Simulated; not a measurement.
# O4CaInLi2, a composed functional: a self-consistent calculation at fixed positions

Program: an electronic-structure code (development build), plane waves with its own PAW datasets. The cell is a known structure type with other elements put in, then strained and with its atoms displaced. It was generated, and needn't be a real material.

## Input

Lengths are in Å, energies in eV and positions fractional. Keys for the starting density, mixing and convergence are left out.

```yaml
crystal:
  lattice:
    - [-2.603146, 2.551115, 3.48968]
    - [2.499576, -2.549434, 3.407633]
    - [2.582261, 2.528548, -3.488369]
  atoms:
    - { symbol: O, position: [0.341644, 0.367802, 0.376032] }
    - { symbol: O, position: [0.659862, 0.0388, 0.001787] }
    - { symbol: O, position: [0.960933, 0.970161, 0.632138] }
    - { symbol: O, position: [0.039757, 0.683672, 0.029747] }
    - { symbol: Ca, position: [0.502694, 0.510768, 0.992374] }
    - { symbol: In, position: [0.999441, 0.006472, 0.008286] }
    - { symbol: Li, position: [0.749231, 0.245431, 0.487079] }
    - { symbol: Li, position: [0.277749, 0.769799, 0.534799] }
kpoints:
  mp_grid: { grid: [5, 5, 5], shift: [0.5, 0.5, 0.5] }
magnetization:
  spin_polarized: false
scf:
  occupations: { method: fermi_dirac }
  lower_state_search: "off"
hamiltonian:
  pseudopotentials: { kind: paw }
  xc:
    exchange: { pbe: { weight: 1.0, kappa: 1.211, mu: 0.2727 } }
    correlation: lyp
basis:
  ecutwfc: 420
```

## Result

- Free energy: -10185.7504 eV per cell, -1273.2188 eV per atom (its zero depends on the PAW datasets)
- Energy extrapolated to zero smearing: -10185.6623 eV per cell
- Valence electrons: 53
- k-points at the start of the run: 63
- Spin: not polarised

Electrons near each atom are the smooth valence density's integral over a sphere (radii in Å: O 0.95, Ca 1.40, In 1.40, Li 1.40). The spheres may overlap, only waves up to 11 Å⁻¹ are summed, and the values aren't ionic charges.

| Atom | Electrons |
|---|---|
| O 1 | 5.87 |
| O 2 | 5.92 |
| O 3 | 5.88 |
| O 4 | 5.92 |
| Ca 5 | 8.44 |
| In 6 | 14.66 |
| Li 7 | 3.57 |
| Li 8 | 4.05 |

Long-wave Fourier components of the smooth valence density, as its integral over the cell times exp(-iG·r), in electrons:

| h k l | d, Å | Re | Im |
|---|---|---|---|
| 1 0 -1 | 4.152 | 7.15 | 1.58 |
| 1 0 0 | 4.090 | 6.46 | 0.19 |
| 0 1 -1 | 4.089 | 7.36 | -0.23 |
| 0 1 0 | 4.031 | 7.26 | 0.73 |
| 1 -1 0 | 3.607 | 14.2 | 1.51 |
| 0 0 1 | 3.577 | 13.9 | -0.69 |
| 1 1 -1 | 3.447 | 2.98 | -0.12 |
| 1 -1 -1 | 2.540 | 3.89 | -0.92 |
| 1 -1 1 | 2.540 | 3.34 | -0.23 |
| 2 0 -1 | 2.520 | 14.4 | -13.0 |
| 1 1 -2 | 2.510 | 13.0 | 11.4 |
| 0 2 -1 | 2.465 | 11.9 | -13.1 |
| 1 1 0 | 2.456 | 14.9 | 12.0 |
| 2 -1 -1 | 2.182 | 0.27 | -7.27 |

This state isn't known to be the ground state.
